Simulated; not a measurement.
# K2Tm2S4, PBE: a self-consistent calculation at fixed positions

Program: an electronic-structure code (development build), plane waves with its own PAW datasets. The cell is strained, with displaced atoms. It was generated, and needn't be a real material.

## Input

Lengths are in Å, energies in eV and positions fractional. Keys for the starting density, mixing and convergence are left out.

```yaml
crystal:
  lattice:
    - [5.915606, 3.445921, 0.009229]
    - [-1.982849, 3.46494, -0.001511]
    - [0.015323, -2.304308, 7.168595]
  atoms:
    - { symbol: K, position: [0.013119, 0.09268, 0.023058] }
    - { symbol: K, position: [0.534505, 0.412036, 0.981596] }
    - { symbol: Tm, position: [0.212158, 0.725492, 0.527805] }
    - { symbol: Tm, position: [0.763618, 0.282829, 0.526303] }
    - { symbol: S, position: [0.127814, 0.335445, 0.729429] }
    - { symbol: S, position: [0.637224, 0.823464, 0.744052] }
    - { symbol: S, position: [0.342564, 0.175784, 0.297177] }
    - { symbol: S, position: [0.885843, 0.666813, 0.293939] }
kpoints:
  mp_grid: { grid: [3, 5, 3], shift: [0.5, 0.0, 0.5] }
magnetization:
  spin_polarized: false
scf:
  occupations: { method: fermi_dirac }
  lower_state_search: "off"
hamiltonian:
  pseudopotentials: { kind: paw }
  xc: pbe
basis:
  ecutwfc: 420
```

## Result

- Free energy: -32518.2527 eV per cell, -4064.7816 eV per atom (its zero depends on the PAW datasets)
- Energy extrapolated to zero smearing: -32517.8257 eV per cell
- Valence electrons: 88
- k-points at the start of the run: 23
- Spin: not polarised

Electrons near each atom are the smooth valence density's integral over a sphere (radii in Å: K 1.40, Tm 1.40, S 1.32). The spheres may overlap, only waves up to 11 Å⁻¹ are summed, and the values aren't ionic charges.

| Atom | Electrons |
|---|---|
| K 1 | 7.95 |
| K 2 | 7.94 |
| Tm 3 | 20.90 |
| Tm 4 | 20.79 |
| S 5 | 5.47 |
| S 6 | 5.40 |
| S 7 | 5.27 |
| S 8 | 5.38 |

Long-wave Fourier components of the smooth valence density, as its integral over the cell times exp(-iG·r), in electrons:

| h k l | d, Å | Re | Im |
|---|---|---|---|
| 0 0 1 | 7.169 | -29.8 | 7.26 |
| 1 0 0 | 6.764 | 8.14 | 0.81 |
| 1 0 -1 | 5.350 | -5.46 | 2.63 |
| 1 0 1 | 4.579 | -7.52 | -0.42 |
| 0 1 -1 | 3.847 | 6.92 | -3.83 |
| 0 1 0 | 3.845 | -6.93 | -6.34 |
| 0 0 2 | 3.585 | 31.0 | -9.19 |
| 1 1 -1 | 3.416 | -21.0 | -8.47 |
| 1 -1 0 | 3.393 | -19.9 | -4.45 |
| 1 0 -2 | 3.392 | 5.04 | 6.21 |
| 2 0 0 | 3.382 | -22.2 | -8.40 |
| 1 1 0 | 3.295 | 28.5 | -0.14 |
| 1 -1 1 | 3.276 | 30.2 | -2.55 |
| 2 0 -1 | 3.259 | 28.2 | 5.61 |

This state isn't known to be the ground state.
